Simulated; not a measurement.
# Er4Re8, r2SCAN: a self-consistent calculation at fixed positions

Program: an electronic-structure code (development build), plane waves with its own PAW datasets. The cell is a known structure type with other elements put in, then strained and with its atoms displaced. It was generated, and needn't be a real material.

## Input

Lengths are in Å, energies in eV and positions fractional. Keys for the starting density, mixing and convergence are left out.

```yaml
crystal:
  lattice:
    - [5.567291, 0.051349, 0.053879]
    - [-2.739176, 4.93017, 0.031013]
    - [0.088003, 0.109299, 8.944511]
  atoms:
    - { symbol: Er, position: [0.334516, 0.693143, 0.08299] }
    - { symbol: Er, position: [0.661644, 0.362706, 0.543593] }
    - { symbol: Er, position: [0.326702, 0.680384, 0.429803] }
    - { symbol: Er, position: [0.61653, 0.318985, 0.952142] }
    - { symbol: Re, position: [0.878483, 0.678347, 0.245449] }
    - { symbol: Re, position: [0.159064, 0.811234, 0.761568] }
    - { symbol: Re, position: [0.297299, 0.18326, 0.260317] }
    - { symbol: Re, position: [0.149945, 0.323975, 0.753912] }
    - { symbol: Re, position: [0.817507, 0.172109, 0.240529] }
    - { symbol: Re, position: [0.678938, 0.841879, 0.747238] }
    - { symbol: Re, position: [0.001729, 0.977523, 0.006351] }
    - { symbol: Re, position: [0.02105, 0.032714, 0.487113] }
kpoints:
  mp_grid: { grid: [4, 4, 2], shift: [0.0, 0.5, 0.5] }
magnetization:
  spin_polarized: false
scf:
  occupations: { method: fermi_dirac }
  lower_state_search: standard
hamiltonian:
  pseudopotentials: { kind: paw }
  xc: r2scan
basis:
  ecutwfc: 500
```

## Result

- Free energy: -135431.4218 eV per cell, -11285.9518 eV per atom (its zero depends on the PAW datasets)
- Energy extrapolated to zero smearing: -135430.6221 eV per cell
- Valence electrons: 208
- k-points at the start of the run: 16
- Spin: not polarised

Electrons near each atom are the smooth valence density's integral over a sphere (radii in Å: Er 1.40, Re 1.40). The spheres may overlap, only waves up to 11 Å⁻¹ are summed, and the values aren't ionic charges.

| Atom | Electrons |
|---|---|
| Er 1 | 20.06 |
| Er 2 | 19.96 |
| Er 3 | 20.01 |
| Er 4 | 19.97 |
| Re 5 | 13.69 |
| Re 6 | 13.49 |
| Re 7 | 13.80 |
| Re 8 | 13.46 |
| Re 9 | 13.61 |
| Re 10 | 13.45 |
| Re 11 | 13.65 |
| Re 12 | 13.67 |

Long-wave Fourier components of the smooth valence density, as the integral over the cell of the density times exp(-iG·r), in electrons:

| h k l | d, Å | Re | Im |
|---|---|---|---|
| 0 0 1 | 8.941 | 0.55 | -9.12 |
| 0 1 0 | 4.954 | 0.27 | 2.20 |
| 1 0 0 | 4.890 | 0.57 | -7.15 |
| 1 -1 0 | 4.816 | -0.25 | -5.84 |
| 0 0 2 | 4.471 | 5.05 | 1.36 |
| 0 1 1 | 4.378 | 9.13 | 2.03 |
| 1 0 1 | 4.343 | -8.76 | -1.89 |
| 0 1 -1 | 4.291 | 1.75 | 2.04 |
| 1 -1 1 | 4.249 | 1.76 | 2.15 |
| 1 0 -1 | 4.240 | 4.03 | 0.98 |
| 1 -1 -1 | 4.231 | -4.14 | -8.30 |
| 0 1 2 | 3.359 | -7.18 | -3.51 |
| 1 0 2 | 3.348 | -16.4 | 3.48 |
| 1 -1 2 | 3.285 | -4.97 | -10.1 |

This state isn't known to be the ground state. Spin polarisation was switched off, and a magnetic state may lie much lower.
